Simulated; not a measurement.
# Dy2S4Tl2, PBE: a self-consistent calculation at fixed positions

Program: an electronic-structure code (development build), plane waves with its own PAW datasets. The cell is a known structure type with other elements put in, at an estimated volume. It was generated, and needn't be a real material.

## Input

Lengths are in Å, energies in eV and positions fractional. Keys for the starting density, mixing and convergence are left out.

```yaml
crystal:
  lattice:
    - [1.93535954, 3.35213785, 0.0]
    - [-3.87071907, 6.7042757, 0.0]
    - [0.0, -2.23475823, 7.27268986]
  atoms:
    - { symbol: Dy, position: [0.5, 0.25, 0.5] }
    - { symbol: Dy, position: [0.5, 0.75, 0.5] }
    - { symbol: S, position: [0.2312, 0.1156, 0.6936] }
    - { symbol: S, position: [0.2312, 0.6156, 0.6936] }
    - { symbol: S, position: [0.7688, 0.3844, 0.3064] }
    - { symbol: S, position: [0.7688, 0.8844, 0.3064] }
    - { symbol: Tl, position: [0.0, 0.0, 0.0] }
    - { symbol: Tl, position: [0.0, 0.5, 0.0] }
kpoints:
  mp_grid: { grid: [5, 3, 3], shift: [0.5, 0.0, 0.0] }
magnetization:
  spin_polarized: true
scf:
  occupations: { method: fermi_dirac }
hamiltonian:
  pseudopotentials: { kind: paw }
  xc: pbe
total_charge: -1
basis:
  ecutwfc: 420
```

## Result

- Free energy: -47707.9679 eV per cell, -5963.4960 eV per atom (its zero depends on the PAW datasets)
- Energy extrapolated to zero smearing: -47707.8354 eV per cell
- Valence electrons: 91
- k-points at the start of the run: 23
- Spin: collinear
- Total spin moment of the cell: about 9.0 μB

Electrons near each atom are the smooth valence density's integral over a sphere (radii in Å: Dy 1.40, S 1.32, Tl 1.40). The spheres may overlap, only waves up to 11 Å⁻¹ are summed, and the values aren't ionic charges. The spin moments are the program's own, from other spheres that don't overlap.

| Atom | Electrons | Spin moment, μB |
|---|---|---|
| Dy 1 | 18.07 | 4.54 |
| Dy 2 | 18.07 | 4.54 |
| S 3 | 5.50 | 0.00 |
| S 4 | 5.50 | 0.00 |
| S 5 | 5.50 | 0.00 |
| S 6 | 5.50 | 0.00 |
| Tl 7 | 11.23 | -0.01 |
| Tl 8 | 11.23 | -0.01 |

Long-wave Fourier components of the smooth valence density, as its integral over the cell times exp(-iG·r), in electrons:

| h k l | d, Å | Re | Im |
|---|---|---|---|
| 0 0 1 | 7.273 | -20.7 | 0.00 |
| 0 0 2 | 3.636 | 34.3 | 0.00 |
| 0 2 0 | 3.313 | -10.2 | 0.00 |
| 1 2 -1 | 3.313 | -10.2 | 0.00 |
| 1 0 0 | 3.313 | -10.2 | 0.00 |
| 0 2 -1 | 3.204 | 29.5 | 0.00 |
| 1 2 0 | 3.204 | 29.5 | 0.00 |
| 1 0 -1 | 3.204 | 29.5 | 0.00 |
| 0 2 1 | 2.856 | 46.3 | 0.00 |
| 1 2 -2 | 2.856 | 46.3 | 0.00 |
| 1 0 1 | 2.856 | 46.3 | 0.00 |
| 0 2 -2 | 2.658 | -6.26 | 0.00 |
| 1 2 1 | 2.658 | -6.26 | 0.00 |
| 1 0 -2 | 2.658 | -6.26 | 0.00 |

This state isn't known to be the ground state. An open f shell has many self-consistent states, and a run often ends in a higher one.
